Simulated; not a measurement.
# Sb6Mg, PBE: a self-consistent calculation at fixed positions

Program: an electronic-structure code (development build), plane waves with its own PAW datasets. The system is an isolated atom, molecule or cluster in a periodic box.

## Input

Lengths are in Å, energies in eV and positions fractional. Keys for the starting density, mixing and convergence are left out.

```yaml
crystal:
  lattice:
    - [14.638793, 0.0, 0.0]
    - [0.0, 14.638793, 0.0]
    - [0.0, 0.0, 14.638793]
  atoms:
    - { symbol: Sb, position: [0.500014874, 0.328243439, 0.389491015] }
    - { symbol: Sb, position: [0.351276609, 0.585865399, 0.389491015] }
    - { symbol: Sb, position: [0.351246861, 0.414134601, 0.610508985] }
    - { symbol: Sb, position: [0.648753139, 0.585865399, 0.389491015] }
    - { symbol: Sb, position: [0.648723391, 0.414134601, 0.610508985] }
    - { symbol: Mg, position: [0.5, 0.5, 0.5] }
    - { symbol: Sb, position: [0.499985126, 0.671756561, 0.610508985] }
kpoints:
  mp_grid: { grid: [1, 1, 1], shift: [0.0, 0.0, 0.0] }
magnetization:
  spin_polarized: false
scf:
  occupations: { method: fermi_dirac }
  lower_state_search: "off"
hamiltonian:
  pseudopotentials: { kind: paw }
  xc: pbe
basis:
  ecutwfc: 420
```

## Result

- Free energy: -40818.5163 eV per cell, -5831.2166 eV per atom (its zero depends on the PAW datasets)
- Energy extrapolated to zero smearing: -40818.1077 eV per cell
- Valence electrons: 100
- k-points at the start of the run: 1
- Spin: not polarised

Electrons near each atom are the smooth valence density's integral over a sphere (radii in Å: Sb 1.40, Mg 1.40). The spheres may overlap, only waves up to 11 Å⁻¹ are summed, and the values aren't ionic charges.

| Atom | Electrons |
|---|---|
| Sb 1 | 12.79 |
| Sb 2 | 12.79 |
| Sb 3 | 12.79 |
| Sb 4 | 12.79 |
| Sb 5 | 12.79 |
| Mg 6 | 8.88 |
| Sb 7 | 12.79 |

Long-wave Fourier components of the smooth valence density, as its integral over the cell times exp(-iG·r), in electrons:

| h k l | d, Å | Re | Im |
|---|---|---|---|
| 0 0 1 | 14.639 | -77.1 | 0.00 |
| 0 1 0 | 14.639 | -73.5 | 0.00 |
| 1 0 0 | 14.639 | -73.6 | 0.00 |
| 0 1 1 | 10.351 | 59.9 | 0.00 |
| 0 1 -1 | 10.351 | 54.7 | 0.00 |
| 1 0 1 | 10.351 | 57.3 | 0.00 |
| 1 0 -1 | 10.351 | 57.3 | 0.00 |
| 1 1 0 | 10.351 | 51.9 | 0.00 |
| 1 -1 0 | 10.351 | 51.9 | 0.00 |
| 1 1 1 | 8.452 | -36.3 | 0.00 |
| 1 1 -1 | 8.452 | -45.8 | 0.00 |
| 1 -1 1 | 8.452 | -45.8 | 0.00 |
| 1 -1 -1 | 8.452 | -36.3 | 0.00 |
| 0 0 2 | 7.319 | 24.1 | 0.00 |

This state isn't known to be the ground state.
